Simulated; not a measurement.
# Ce4As4Ni4, PBE: a self-consistent calculation at fixed positions

Program: an electronic-structure code (development build), plane waves with its own PAW datasets. The cell is a slab in vacuum. It was generated, and needn't be a real material.

## Input

Lengths are in Å, energies in eV and positions fractional. Keys for the starting density, mixing and convergence are left out.

```yaml
crystal:
  lattice:
    - [7.342973, 0.0, 0.0]
    - [-0.18859, -4.362413, 0.0]
    - [0.0, 0.0, 15.563014]
  atoms:
    - { symbol: Ce, position: [0.723843, 0.24415, 0.428538] }
    - { symbol: Ce, position: [0.195186, 0.742838, 0.188868] }
    - { symbol: Ce, position: [0.761918, 0.262733, 0.19863] }
    - { symbol: Ce, position: [0.258732, 0.734287, 0.41116] }
    - { symbol: As, position: [0.095372, 0.243614, 0.051139] }
    - { symbol: As, position: [0.586166, 0.750171, 0.060521] }
    - { symbol: As, position: [0.421426, 0.244021, 0.293779] }
    - { symbol: As, position: [0.921945, 0.765881, 0.323743] }
    - { symbol: Ni, position: [0.401692, 0.21794, 0.071177] }
    - { symbol: Ni, position: [0.91399, 0.732604, 0.073685] }
    - { symbol: Ni, position: [0.062209, 0.230825, 0.317157] }
    - { symbol: Ni, position: [0.56579, 0.743025, 0.284077] }
kpoints:
  mp_grid: { grid: [3, 4, 1], shift: [0.0, 0.0, 0.0] }
magnetization:
  spin_polarized: false
scf:
  occupations: { method: fermi_dirac }
  lower_state_search: "off"
hamiltonian:
  pseudopotentials: { kind: paw }
  xc: pbe
basis:
  ecutwfc: 420
```

## Result

- Free energy: -69090.3210 eV per cell, -5757.5267 eV per atom (its zero depends on the PAW datasets)
- Energy extrapolated to zero smearing: -69089.7595 eV per cell
- Valence electrons: 180
- k-points at the start of the run: 7
- Spin: not polarised

Electrons near each atom are the smooth valence density's integral over a sphere (radii in Å: Ce 1.40, As 1.40, Ni 1.38). The spheres may overlap, only waves up to 11 Å⁻¹ are summed, and the values aren't ionic charges.

| Atom | Electrons |
|---|---|
| Ce 1 | 9.31 |
| Ce 2 | 9.38 |
| Ce 3 | 9.34 |
| Ce 4 | 9.37 |
| As 5 | 14.05 |
| As 6 | 13.93 |
| As 7 | 14.28 |
| As 8 | 14.40 |
| Ni 9 | 17.46 |
| Ni 10 | 17.50 |
| Ni 11 | 17.80 |
| Ni 12 | 17.65 |

Long-wave Fourier components of the smooth valence density, as its integral over the cell times exp(-iG·r), in electrons:

| h k l | d, Å | Re | Im |
|---|---|---|---|
| 0 0 1 | 15.563 | 26.0 | -119 |
| 0 0 2 | 7.782 | -9.81 | -2.53 |
| 1 0 0 | 7.336 | 2.39 | -1.09 |
| 1 0 1 | 6.636 | -1.65 | -3.30 |
| 1 0 -1 | 6.636 | -1.38 | -1.65 |
| 1 0 2 | 5.338 | 3.75 | 3.12 |
| 1 0 -2 | 5.338 | 2.98 | -6.51 |
| 0 0 3 | 5.188 | 51.4 | -33.7 |
| 0 1 0 | 4.362 | 3.44 | 0.26 |
| 1 0 3 | 4.236 | 3.62 | -13.6 |
| 1 0 -3 | 4.236 | 8.99 | 4.73 |
| 0 1 1 | 4.200 | 2.25 | -0.67 |
| 0 1 -1 | 4.200 | -1.20 | 3.74 |
| 0 0 4 | 3.891 | 2.42 | -75.3 |

This state isn't known to be the ground state.
